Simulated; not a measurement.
# Tl2Cl2, PBE: a self-consistent calculation at fixed positions

Program: an electronic-structure code (development build), plane waves with its own PAW datasets. The cell is strained, with displaced atoms. It was generated, and needn't be a real material.

## Input

Lengths are in Å, energies in eV and positions fractional. Keys for the starting density, mixing and convergence are left out.

```yaml
crystal:
  lattice:
    - [7.727948, 0.023201, 0.126384]
    - [0.011601, 3.847528, -0.026791]
    - [0.063192, -0.026791, 3.857823]
  atoms:
    - { symbol: Tl, position: [0.03718, 0.97861, 0.023112] }
    - { symbol: Tl, position: [0.503587, 0.062884, 0.066643] }
    - { symbol: Cl, position: [0.224494, 0.59796, 0.546468] }
    - { symbol: Cl, position: [0.71486, 0.454085, 0.487318] }
kpoints:
  mp_grid: { grid: [3, 5, 5], shift: [0.0, 0.5, 0.5] }
magnetization:
  spin_polarized: false
scf:
  occupations: { method: fermi_dirac }
  lower_state_search: "off"
hamiltonian:
  pseudopotentials: { kind: paw }
  xc: pbe
basis:
  ecutwfc: 420
```

## Result

- Free energy: -25050.8895 eV per cell, -6262.7224 eV per atom (its zero depends on the PAW datasets)
- Energy extrapolated to zero smearing: -25050.8895 eV per cell
- Valence electrons: 40
- k-points at the start of the run: 38
- Spin: not polarised

Electrons near each atom are the smooth valence density's integral over a sphere (radii in Å: Tl 1.40, Cl 1.28). The spheres may overlap, only waves up to 11 Å⁻¹ are summed, and the values aren't ionic charges.

| Atom | Electrons |
|---|---|
| Tl 1 | 11.17 |
| Tl 2 | 11.15 |
| Cl 3 | 6.21 |
| Cl 4 | 6.17 |

Long-wave Fourier components of the smooth valence density, as its integral over the cell times exp(-iG·r), in electrons:

| h k l | d, Å | Re | Im |
|---|---|---|---|
| 1 0 0 | 7.725 | -0.70 | -2.45 |
| 2 0 0 | 3.862 | 7.59 | -7.69 |
| 0 0 1 | 3.856 | 7.17 | -3.76 |
| 0 1 0 | 3.847 | 8.13 | -0.81 |
| 1 0 1 | 3.496 | 2.03 | 0.55 |
| 1 1 0 | 3.453 | 4.57 | 2.43 |
| 1 -1 0 | 3.435 | -3.23 | -6.84 |
| 1 0 -1 | 3.406 | -0.68 | -4.06 |
| 2 0 1 | 2.775 | 16.7 | -4.76 |
| 0 1 -1 | 2.743 | 18.2 | 1.52 |
| 2 1 0 | 2.734 | 16.7 | -3.49 |
| 2 -1 0 | 2.717 | 15.7 | 1.60 |
| 0 1 1 | 2.704 | 15.0 | -5.84 |
| 2 0 -1 | 2.685 | 16.6 | 3.11 |

This state isn't known to be the ground state.
